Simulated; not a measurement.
# Mg2Zn2Ag4, r2SCAN: a self-consistent calculation at fixed positions

Program: an electronic-structure code (development build), plane waves with its own PAW datasets. The cell is strained, with displaced atoms. It was generated, and needn't be a real material.

## Input

Lengths are in Å, energies in eV and positions fractional. Keys for the starting density, mixing and convergence are left out.

```yaml
crystal:
  lattice:
    - [-6.743383, 3.5325, 3.140746]
    - [3.323982, 0.040394, 3.004933]
    - [3.347134, 3.466141, 0.017243]
  atoms:
    - { symbol: Mg, position: [0.031687, 0.091836, 0.962806] }
    - { symbol: Mg, position: [0.461421, 0.530055, 0.427407] }
    - { symbol: Zn, position: [0.320637, 0.847148, 0.68404] }
    - { symbol: Zn, position: [0.794917, 0.340645, 0.194275] }
    - { symbol: Ag, position: [0.079706, 0.311139, 0.402686] }
    - { symbol: Ag, position: [0.621455, 0.787687, 0.923289] }
    - { symbol: Ag, position: [0.372261, 0.145461, 0.115769] }
    - { symbol: Ag, position: [0.895273, 0.566552, 0.725513] }
kpoints:
  mp_grid: { grid: [3, 5, 5], shift: [0.5, 0.0, 0.5] }
magnetization:
  spin_polarized: false
scf:
  occupations: { method: fermi_dirac }
  lower_state_search: "off"
hamiltonian:
  pseudopotentials: { kind: paw }
  xc: r2scan
basis:
  ecutwfc: 500
```

## Result

- Free energy: -40917.8218 eV per cell, -5114.7277 eV per atom (its zero depends on the PAW datasets)
- Energy extrapolated to zero smearing: -40917.7802 eV per cell
- Valence electrons: 120
- k-points at the start of the run: 38
- Spin: not polarised

Electrons near each atom are the smooth valence density's integral over a sphere (radii in Å: Mg 1.40, Zn 1.40, Ag 1.40). The spheres may overlap, only waves up to 11 Å⁻¹ are summed, and the values aren't ionic charges.

| Atom | Electrons |
|---|---|
| Mg 1 | 9.26 |
| Mg 2 | 9.10 |
| Zn 3 | 11.38 |
| Zn 4 | 11.65 |
| Ag 5 | 18.26 |
| Ag 6 | 18.20 |
| Ag 7 | 18.26 |
| Ag 8 | 18.29 |

Long-wave Fourier components of the smooth valence density, as its integral over the cell times exp(-iG·r), in electrons:

| h k l | d, Å | Re | Im |
|---|---|---|---|
| 1 0 0 | 7.685 | 2.84 | -1.60 |
| 0 0 1 | 4.085 | 10.0 | 1.30 |
| 1 -1 -1 | 4.001 | 3.94 | -2.67 |
| 2 0 0 | 3.843 | 11.9 | 15.0 |
| 0 1 1 | 3.784 | -15.3 | 3.08 |
| 1 0 -1 | 3.759 | -3.74 | 7.34 |
| 1 -1 0 | 3.719 | 0.13 | 1.72 |
| 0 1 0 | 3.687 | -7.17 | -7.92 |
| 1 0 1 | 3.471 | -19.6 | 16.4 |
| 2 -1 -1 | 3.353 | -23.4 | -11.0 |
| 2 -1 0 | 3.088 | -9.51 | -1.75 |
| 1 1 0 | 3.033 | -23.6 | -35.1 |
| 1 1 1 | 3.001 | -5.57 | -8.88 |
| 2 0 -1 | 2.943 | -1.85 | -2.07 |

This state isn't known to be the ground state.
